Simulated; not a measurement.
# Tb2Re2O12Cs4, r2SCAN +U: a self-consistent calculation at fixed positions

Program: an electronic-structure code (development build), plane waves with its own PAW datasets. The cell is a slab in vacuum. It was generated, and needn't be a real material.

## Input

Lengths are in Å, energies in eV and positions fractional. Keys for the starting density, mixing and convergence are left out.

```yaml
crystal:
  lattice:
    - [8.888763, 0.0, 0.0]
    - [0.019896, 6.259705, 0.0]
    - [0.0, 0.0, 16.151308]
  atoms:
    - { symbol: Tb, position: [0.634567, 0.129622, 0.047062], spin: 6.0 }
    - { symbol: Tb, position: [0.139363, 0.622472, 0.242618], spin: 6.0 }
    - { symbol: Re, position: [0.126041, 0.128613, 0.047674], spin: 2.0 }
    - { symbol: Re, position: [0.629225, 0.625844, 0.241144], spin: 2.0 }
    - { symbol: O, position: [0.631611, 0.878144, 0.142273] }
    - { symbol: O, position: [0.138839, 0.388335, 0.34332] }
    - { symbol: O, position: [0.122797, 0.365214, 0.149157] }
    - { symbol: O, position: [0.62834, 0.879167, 0.335236] }
    - { symbol: O, position: [0.121145, 0.895975, 0.142768] }
    - { symbol: O, position: [0.62336, 0.383145, 0.340482] }
    - { symbol: O, position: [0.635032, 0.373086, 0.150311] }
    - { symbol: O, position: [0.123779, 0.886533, 0.33758] }
    - { symbol: O, position: [0.378817, 0.110232, 0.04994] }
    - { symbol: O, position: [0.8715, 0.6204, 0.237951] }
    - { symbol: O, position: [0.872706, 0.124467, 0.049231] }
    - { symbol: O, position: [0.385621, 0.627662, 0.241333] }
    - { symbol: Cs, position: [0.349258, 0.625347, 0.058816] }
    - { symbol: Cs, position: [0.873258, 0.11301, 0.247732] }
    - { symbol: Cs, position: [0.86876, 0.625579, 0.041208] }
    - { symbol: Cs, position: [0.383469, 0.104573, 0.236918] }
kpoints:
  mp_grid: { grid: [2, 3, 1], shift: [0.5, 0.0, 0.0] }
magnetization:
  spin_polarized: true
scf:
  occupations: { method: fermi_dirac }
hamiltonian:
  pseudopotentials: { kind: paw }
  xc: r2scan
  hubbard:
    projectors: all-electron-ortho-atomic
    sites:
      - { species: Re, l: d, u_eff: 1.94 }
      - { species: Tb, l: f, u_eff: 4.58 }
basis:
  ecutwfc: 500
```

## Result

- Free energy: -71230.1947 eV per cell, -3561.5097 eV per atom (its zero depends on the PAW datasets)
- Energy extrapolated to zero smearing: -71230.1505 eV per cell
- Valence electrons: 176
- k-points at the start of the run: 3
- Spin: collinear
- Total spin moment of the cell: about 12.0 μB

Electrons near each atom are the smooth valence density's integral over a sphere (radii in Å: Tb 1.40, Re 1.40, O 0.95, Cs 1.40). The spheres may overlap, only waves up to 11 Å⁻¹ are summed, and the values aren't ionic charges. The spin moments are the program's own, from other spheres that don't overlap.

| Atom | Electrons | Spin moment, μB |
|---|---|---|
| Tb 1 | 16.85 | 5.87 |
| Tb 2 | 16.89 | 5.88 |
| Re 3 | 13.04 | 1.88 |
| Re 4 | 12.99 | 1.06 |
| O 5 | 5.60 | 0.00 |
| O 6 | 5.33 | -1.08 |
| O 7 | 5.56 | -0.17 |
| O 8 | 5.31 | -0.91 |
| O 9 | 5.56 | -0.10 |
| O 10 | 5.29 | -0.92 |
| O 11 | 5.60 | 0.00 |
| O 12 | 5.33 | -1.09 |
| O 13 | 5.57 | -0.02 |
| O 14 | 5.51 | -0.28 |
| O 15 | 5.62 | -0.01 |
| O 16 | 5.59 | -0.15 |
| Cs 17 | 6.71 | 0.01 |
| Cs 18 | 6.71 | -0.03 |
| Cs 19 | 6.69 | 0.01 |
| Cs 20 | 6.72 | -0.02 |

Long-wave Fourier components of the smooth valence density, as its integral over the cell times exp(-iG·r), in electrons:

| h k l | d, Å | Re | Im |
|---|---|---|---|
| 0 0 1 | 16.151 | 64.1 | -120 |
| 1 0 0 | 8.889 | 0.15 | 0.22 |
| 0 0 2 | 8.076 | -26.2 | -41.0 |
| 1 0 1 | 7.787 | -3.41 | 2.83 |
| 1 0 -1 | 7.787 | 1.16 | 3.71 |
| 0 1 0 | 6.260 | 1.70 | -0.41 |
| 1 0 2 | 5.977 | -0.58 | 6.97 |
| 1 0 -2 | 5.977 | -2.90 | 3.95 |
| 0 1 1 | 5.837 | 31.5 | -5.25 |
| 0 1 -1 | 5.837 | 5.02 | -29.3 |
| 0 0 3 | 5.384 | 23.9 | -1.65 |
| 1 1 0 | 5.126 | 1.77 | 6.68 |
| 1 -1 0 | 5.110 | -7.53 | 2.22 |
| 0 1 2 | 4.947 | 24.3 | -43.8 |

This state isn't known to be the ground state. An open f shell has many self-consistent states, and a run often ends in a higher one.
